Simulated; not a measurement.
# Ce4O4Hg2Se4, a composed functional: a self-consistent calculation at fixed positions

Program: an electronic-structure code (development build), plane waves with its own PAW datasets. The cell is a known structure type with other elements put in, then strained and with its atoms displaced. It was generated, and needn't be a real material.

## Input

Lengths are in Å, energies in eV and positions fractional. Keys for the starting density, mixing and convergence are left out.

```yaml
crystal:
  lattice:
    - [3.909843, 0.002958, 0.021104]
    - [0.002958, 3.934591, 0.009527]
    - [0.097088, 0.043827, 18.116438]
  atoms:
    - { symbol: Ce, position: [0.463403, 0.003004, 0.17747] }
    - { symbol: Ce, position: [0.494839, 0.061062, 0.68176] }
    - { symbol: Ce, position: [0.965343, 0.511394, 0.31199] }
    - { symbol: Ce, position: [0.99627, 0.453898, 0.826282] }
    - { symbol: O, position: [0.995847, 0.059198, 0.251012] }
    - { symbol: O, position: [0.481142, 0.516706, 0.750132] }
    - { symbol: O, position: [0.434804, 0.620962, 0.263228] }
    - { symbol: O, position: [0.97152, 0.005028, 0.737076] }
    - { symbol: Hg, position: [0.956514, 0.039921, 0.990506] }
    - { symbol: Hg, position: [0.48939, 0.543755, 0.48368] }
    - { symbol: Se, position: [0.971241, 0.497287, 0.59557] }
    - { symbol: Se, position: [0.018774, 0.457034, 0.102635] }
    - { symbol: Se, position: [0.542958, 0.063501, 0.909801] }
    - { symbol: Se, position: [0.466591, 0.903992, 0.402403] }
kpoints:
  mp_grid: { grid: [5, 5, 1], shift: [0.0, 0.5, 0.0] }
magnetization:
  spin_polarized: false
scf:
  occupations: { method: cold, width: 0.0451 }
  lower_state_search: standard
hamiltonian:
  pseudopotentials: { kind: paw }
  xc: { exchange: r2scan, correlation: pbe }
basis:
  ecutwfc: 500
```

## Result

- Free energy: -78209.6903 eV per cell, -5586.4064 eV per atom (its zero depends on the PAW datasets)
- Energy extrapolated to zero smearing: -78209.6871 eV per cell
- Valence electrons: 176
- k-points at the start of the run: 13
- Spin: not polarised

Electrons near each atom are the smooth valence density's integral over a sphere (radii in Å: Ce 1.40, O 0.95, Hg 1.40, Se 1.40). The spheres may overlap, only waves up to 11 Å⁻¹ are summed, and the values aren't ionic charges.

| Atom | Electrons |
|---|---|
| Ce 1 | 9.43 |
| Ce 2 | 9.46 |
| Ce 3 | 9.62 |
| Ce 4 | 9.33 |
| O 5 | 5.82 |
| O 6 | 5.76 |
| O 7 | 5.86 |
| O 8 | 5.78 |
| Hg 9 | 18.88 |
| Hg 10 | 18.97 |
| Se 11 | 15.12 |
| Se 12 | 15.20 |
| Se 13 | 15.57 |
| Se 14 | 15.87 |

Long-wave Fourier components of the smooth valence density, as its integral over the cell times exp(-iG·r), in electrons:

| h k l | d, Å | Re | Im |
|---|---|---|---|
| 0 0 1 | 18.116 | 0.28 | -2.32 |
| 0 0 2 | 9.058 | 8.25 | 5.13 |
| 0 0 3 | 6.038 | 2.74 | 0.39 |
| 0 0 4 | 4.529 | 5.62 | 12.6 |
| 0 1 0 | 3.935 | -1.79 | -2.91 |
| 1 0 0 | 3.910 | 0.48 | 2.84 |
| 0 1 1 | 3.849 | 41.0 | -18.7 |
| 0 1 -1 | 3.841 | 19.1 | -22.2 |
| 1 0 1 | 3.830 | 20.7 | 7.47 |
| 1 0 -1 | 3.813 | 36.6 | 4.36 |
| 0 0 5 | 3.623 | -4.47 | 1.18 |
| 0 1 2 | 3.615 | -7.23 | 22.0 |
| 1 0 2 | 3.604 | -4.00 | -24.2 |
| 0 1 -2 | 3.602 | 7.21 | -22.1 |

This state isn't known to be the ground state.
